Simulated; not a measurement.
# Hg2In4S7, r2SCAN: a self-consistent calculation at fixed positions

Program: an electronic-structure code (development build), plane waves with its own PAW datasets. The cell is a crystal's, with a point defect. It was generated, and needn't be a real material.

## Input

Lengths are in Å, energies in eV and positions fractional. Keys for the starting density, mixing and convergence are left out.

```yaml
crystal:
  lattice:
    - [0.00264, 5.260448, 5.259139]
    - [5.248046, 0.005439, 5.25634]
    - [5.248029, 5.257632, 0.005455]
  atoms:
    - { symbol: Hg, position: [0.030349, 0.001506, 0.978287] }
    - { symbol: Hg, position: [0.231199, 0.267924, 0.243243] }
    - { symbol: In, position: [0.626965, 0.615362, 0.647083] }
    - { symbol: In, position: [0.117492, 0.631848, 0.641256] }
    - { symbol: In, position: [0.62955, 0.597914, 0.112969] }
    - { symbol: In, position: [0.630127, 0.11867, 0.6254] }
    - { symbol: S, position: [0.387651, 0.39901, 0.389664] }
    - { symbol: S, position: [0.430834, 0.868276, 0.856904] }
    - { symbol: S, position: [0.395883, 0.389599, 0.827521] }
    - { symbol: S, position: [0.863898, 0.417476, 0.837846] }
    - { symbol: S, position: [0.839488, 0.388987, 0.368953] }
    - { symbol: S, position: [0.383024, 0.831881, 0.390373] }
    - { symbol: S, position: [0.87067, 0.849862, 0.426873] }
kpoints:
  mp_grid: { grid: [3, 3, 3], shift: [0.0, 0.0, 0.0] }
magnetization:
  spin_polarized: false
scf:
  occupations: { method: tetrahedron }
  lower_state_search: "off"
hamiltonian:
  pseudopotentials: { kind: paw }
  xc: r2scan
total_charge: 1
basis:
  ecutwfc: 500
```

## Result

- Free energy: -56456.1970 eV per cell, -4342.7844 eV per atom (its zero depends on the PAW datasets)
- Valence electrons: 133
- k-points at the start of the run: 14
- Spin: not polarised

Electrons near each atom are the smooth valence density's integral over a sphere (radii in Å: Hg 1.40, In 1.40, S 1.32). The spheres may overlap, only waves up to 11 Å⁻¹ are summed, and the values aren't ionic charges.

| Atom | Electrons |
|---|---|
| Hg 1 | 18.52 |
| Hg 2 | 18.59 |
| In 3 | 11.72 |
| In 4 | 11.59 |
| In 5 | 11.65 |
| In 6 | 11.58 |
| S 7 | 5.50 |
| S 8 | 5.58 |
| S 9 | 5.51 |
| S 10 | 5.61 |
| S 11 | 5.48 |
| S 12 | 5.37 |
| S 13 | 5.44 |

Long-wave Fourier components of the smooth valence density, as its integral over the cell times exp(-iG·r), in electrons:

| h k l | d, Å | Re | Im |
|---|---|---|---|
| 1 1 1 | 6.071 | 2.85 | -7.31 |
| 1 0 0 | 6.066 | -1.96 | -4.46 |
| 0 1 0 | 6.062 | -8.16 | -3.10 |
| 0 0 1 | 6.062 | -2.45 | 2.90 |
| 1 0 1 | 5.256 | -2.04 | -7.88 |
| 1 1 0 | 5.255 | 2.11 | -7.82 |
| 0 1 1 | 5.247 | -3.90 | -1.55 |
| 2 1 1 | 3.719 | 32.8 | 3.52 |
| 1 1 2 | 3.714 | 33.5 | 3.43 |
| 1 2 1 | 3.714 | 32.4 | 0.89 |
| 0 1 -1 | 3.713 | 26.2 | -4.08 |
| 1 -1 0 | 3.712 | 25.4 | -1.97 |
| 1 0 -1 | 3.712 | 25.6 | -2.26 |
| 2 1 2 | 3.171 | 24.8 | -20.7 |

This state isn't known to be the ground state.
